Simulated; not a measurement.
# Ga4Ni2Lu2, a composed functional: a self-consistent calculation at fixed positions

Program: an electronic-structure code (development build), plane waves with its own PAW datasets. The cell is a known structure type with other elements put in, then strained and with its atoms displaced. It was generated, and needn't be a real material.

## Input

Lengths are in Å, energies in eV and positions fractional. Keys for the starting density, mixing and convergence are left out.

```yaml
crystal:
  lattice:
    - [4.101307, 0.011472, 0.044884]
    - [2.0367, -5.080719, 0.028428]
    - [-0.071927, 0.007886, -6.51402]
  atoms:
    - { symbol: Ga, position: [0.332754, 0.291704, 0.934554] }
    - { symbol: Ga, position: [0.639305, 0.727072, 0.448629] }
    - { symbol: Ga, position: [0.641887, 0.710068, 0.051958] }
    - { symbol: Ga, position: [0.358334, 0.291878, 0.560759] }
    - { symbol: Ni, position: [0.792746, 0.400792, 0.750655] }
    - { symbol: Ni, position: [0.201533, 0.597197, 0.247822] }
    - { symbol: Lu, position: [0.079473, 0.854208, 0.749122] }
    - { symbol: Lu, position: [0.94103, 0.137397, 0.247303] }
kpoints:
  mp_grid: { grid: [5, 4, 3], shift: [0.5, 0.5, 0.0] }
magnetization:
  spin_polarized: false
scf:
  occupations: { method: fermi_dirac }
  lower_state_search: "off"
hamiltonian:
  pseudopotentials: { kind: paw }
  xc:
    exchange: { pbe: { weight: 1.0, kappa: 0.475, mu: 0.2173 } }
    correlation: lyp
basis:
  ecutwfc: 420
```

## Result

- Free energy: -56177.9128 eV per cell, -7022.2391 eV per atom (its zero depends on the PAW datasets)
- Energy extrapolated to zero smearing: -56177.8598 eV per cell
- Valence electrons: 138
- k-points at the start of the run: 30
- Spin: not polarised

Electrons near each atom are the smooth valence density's integral over a sphere (radii in Å: Ga 1.40, Ni 1.38, Lu 1.40). The spheres may overlap, only waves up to 11 Å⁻¹ are summed, and the values aren't ionic charges.

| Atom | Electrons |
|---|---|
| Ga 1 | 12.32 |
| Ga 2 | 12.27 |
| Ga 3 | 12.29 |
| Ga 4 | 12.32 |
| Ni 5 | 17.89 |
| Ni 6 | 17.83 |
| Lu 7 | 22.94 |
| Lu 8 | 22.92 |

Long-wave Fourier components of the smooth valence density, as its integral over the cell times exp(-iG·r), in electrons:

| h k l | d, Å | Re | Im |
|---|---|---|---|
| 0 0 1 | 6.513 | 0.41 | 1.61 |
| 0 1 0 | 5.086 | -9.76 | 0.86 |
| 0 1 -1 | 4.014 | -2.36 | 1.11 |
| 0 1 1 | 4.004 | 0.24 | -1.84 |
| 1 0 0 | 3.811 | 19.1 | -3.15 |
| 1 1 0 | 3.796 | 18.3 | -1.42 |
| 1 0 -1 | 3.317 | 3.03 | 1.14 |
| 1 1 -1 | 3.310 | -0.96 | -1.93 |
| 1 0 1 | 3.261 | 0.18 | -2.34 |
| 0 0 2 | 3.256 | -35.8 | -0.74 |
| 1 1 1 | 3.249 | 0.78 | -1.25 |
| 0 1 -2 | 2.746 | -5.26 | 1.15 |
| 0 1 2 | 2.739 | -4.68 | 1.58 |
| 1 -1 0 | 2.620 | 18.4 | 1.41 |

This state isn't known to be the ground state.
